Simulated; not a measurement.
# Hg2CuHfCa2Au2Bi2, r2SCAN +U: a self-consistent calculation at fixed positions

Program: an electronic-structure code (development build), plane waves with its own PAW datasets. The cell is a stack of two films. It was generated, and needn't be a real material.

## Input

Lengths are in Å, energies in eV and positions fractional. Keys for the starting density, mixing and convergence are left out.

```yaml
crystal:
  lattice:
    - [5.030261, 0.005909, 0.005949]
    - [2.520248, 4.349507, 0.005029]
    - [0.01512, 0.006029, 12.74312]
  atoms:
    - { symbol: Hg, position: [0.100187, 0.923079, 0.288271] }
    - { symbol: Hg, position: [0.726277, 0.589451, 0.190697] }
    - { symbol: Cu, position: [0.430684, 0.283621, 0.12778] }
    - { symbol: Hf, position: [0.044286, 0.963623, 0.02956] }
    - { symbol: Ca, position: [0.117926, 0.446142, 0.444603] }
    - { symbol: Ca, position: [0.44214, 0.794355, 0.751762] }
    - { symbol: Au, position: [0.435215, 0.82597, 0.519671] }
    - { symbol: Au, position: [0.753824, 0.15611, 0.82804] }
    - { symbol: Bi, position: [0.773814, 0.206886, 0.598279] }
    - { symbol: Bi, position: [0.119578, 0.486415, 0.88019] }
kpoints:
  mp_grid: { grid: [4, 4, 2], shift: [0.5, 0.0, 0.0] }
magnetization:
  spin_polarized: true
scf:
  occupations: { method: fermi_dirac, width: 0.0553 }
hamiltonian:
  pseudopotentials: { kind: paw }
  xc: r2scan
  hubbard:
    projectors: all-electron-ortho-atomic
    sites: [{ species: Cu, l: d, u_eff: 1.4 }]
basis:
  ecutwfc: 500
```

## Result

- Free energy: -104813.5413 eV per cell, -10481.3541 eV per atom (its zero depends on the PAW datasets)
- Energy extrapolated to zero smearing: -104813.5096 eV per cell
- Valence electrons: 173
- k-points at the start of the run: 16
- Spin: collinear, with every site's spin moment under 0.01 μB

Electrons near each atom are the smooth valence density's integral over a sphere (radii in Å: Hg 1.40, Cu 1.40, Hf 1.40, Ca 1.40, Au 1.40, Bi 1.40). The spheres may overlap, only waves up to 11 Å⁻¹ are summed, and the values aren't ionic charges.

| Atom | Electrons |
|---|---|
| Hg 1 | 18.54 |
| Hg 2 | 18.52 |
| Cu 3 | 18.19 |
| Hf 4 | 23.60 |
| Ca 5 | 8.38 |
| Ca 6 | 8.45 |
| Au 7 | 17.87 |
| Au 8 | 17.94 |
| Bi 9 | 12.89 |
| Bi 10 | 12.94 |

Eigenvalues of the Hubbard occupation matrices (spin up; spin down):

- Cu 3 3d: 0.97 0.97 0.99 0.99 0.99; 0.97 0.97 0.99 0.99 0.99

Long-wave Fourier components of the smooth valence density, as its integral over the cell times exp(-iG·r), in electrons:

| h k l | d, Å | Re | Im |
|---|---|---|---|
| 0 0 1 | 12.743 | 20.5 | -12.1 |
| 0 0 2 | 6.372 | 2.27 | -13.9 |
| 1 1 0 | 4.358 | 34.3 | -4.87 |
| 1 0 0 | 4.349 | 10.0 | -1.39 |
| 0 1 0 | 4.346 | 20.1 | -1.65 |
| 0 0 3 | 4.248 | -34.6 | 5.72 |
| 1 1 1 | 4.127 | 3.58 | 28.5 |
| 1 1 -1 | 4.121 | 16.4 | 21.1 |
| 1 0 1 | 4.118 | 5.10 | -5.55 |
| 0 1 1 | 4.115 | 14.6 | -9.83 |
| 1 0 -1 | 4.114 | 31.0 | 7.15 |
| 0 1 -1 | 4.113 | -9.46 | -18.4 |
| 1 1 2 | 3.602 | -8.54 | -1.16 |
| 1 0 2 | 3.595 | 17.7 | 7.42 |

This state isn't known to be the ground state.
